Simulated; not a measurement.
# Ir4Si4Lu4, PBE: a self-consistent calculation at fixed positions

Program: an electronic-structure code (development build), plane waves with its own PAW datasets. The cell is a crystal's, with a point defect. It was generated, and needn't be a real material.

## Input

Lengths are in Å, energies in eV and positions fractional. Keys for the starting density, mixing and convergence are left out.

```yaml
crystal:
  lattice:
    - [6.541581, -0.018582, -0.071955]
    - [-0.011555, 3.988297, -0.029166]
    - [-0.080472, -0.052455, 7.205831]
  atoms:
    - { symbol: Ir, position: [0.336438, 0.294418, 0.474984] }
    - { symbol: Ir, position: [0.14564, 0.786261, 0.965123] }
    - { symbol: Ir, position: [0.843729, 0.255027, 0.045635] }
    - { symbol: Si, position: [0.666805, 0.762505, 0.540748] }
    - { symbol: Lu, position: [0.956556, 0.245387, 0.670078] }
    - { symbol: Lu, position: [0.526261, 0.746993, 0.185964] }
    - { symbol: Lu, position: [0.493865, 0.287283, 0.794944] }
    - { symbol: Lu, position: [0.991782, 0.812725, 0.330812] }
    - { symbol: Si, position: [0.214734, 0.231186, 0.12442] }
    - { symbol: Ir, position: [0.275556, 0.759922, 0.614314] }
    - { symbol: Si, position: [0.685391, 0.226756, 0.381796] }
    - { symbol: Si, position: [0.781772, 0.782166, 0.900953] }
kpoints:
  mp_grid: { grid: [3, 5, 3], shift: [0.0, 0.0, 0.0] }
magnetization:
  spin_polarized: false
scf:
  occupations: { method: fermi_dirac }
  lower_state_search: "off"
hamiltonian:
  pseudopotentials: { kind: paw }
  xc: pbe
basis:
  ecutwfc: 420
```

## Result

- Free energy: -109217.7982 eV per cell, -9101.4832 eV per atom (its zero depends on the PAW datasets)
- Energy extrapolated to zero smearing: -109217.6924 eV per cell
- Valence electrons: 184
- k-points at the start of the run: 23
- Spin: not polarised

Electrons near each atom are the smooth valence density's integral over a sphere (radii in Å: Ir 1.40, Si 1.40, Lu 1.40). The spheres may overlap, only waves up to 11 Å⁻¹ are summed, and the values aren't ionic charges.

| Atom | Electrons |
|---|---|
| Ir 1 | 16.87 |
| Ir 2 | 16.37 |
| Ir 3 | 16.45 |
| Si 4 | 3.94 |
| Lu 5 | 23.27 |
| Lu 6 | 23.27 |
| Lu 7 | 23.32 |
| Lu 8 | 23.30 |
| Si 9 | 4.17 |
| Ir 10 | 16.81 |
| Si 11 | 4.18 |
| Si 12 | 4.33 |

Long-wave Fourier components of the smooth valence density, as its integral over the cell times exp(-iG·r), in electrons:

| h k l | d, Å | Re | Im |
|---|---|---|---|
| 0 0 1 | 7.204 | -4.40 | 5.93 |
| 1 0 0 | 6.540 | 5.38 | -11.5 |
| 1 0 -1 | 4.897 | -18.0 | 18.6 |
| 1 0 1 | 4.790 | 2.97 | 14.2 |
| 0 1 0 | 3.988 | 4.19 | -0.86 |
| 0 0 2 | 3.602 | -14.2 | -11.9 |
| 0 1 -1 | 3.511 | -48.2 | 13.0 |
| 0 1 1 | 3.467 | 47.5 | -3.32 |
| 1 -1 0 | 3.414 | -2.26 | -2.26 |
| 1 1 0 | 3.396 | 32.3 | 3.70 |
| 2 0 0 | 3.270 | 42.2 | 17.0 |
| 1 0 -2 | 3.185 | 10.2 | -16.2 |
| 1 0 2 | 3.126 | 16.7 | -9.95 |
| 1 1 -1 | 3.101 | 13.1 | -20.8 |

This state isn't known to be the ground state.
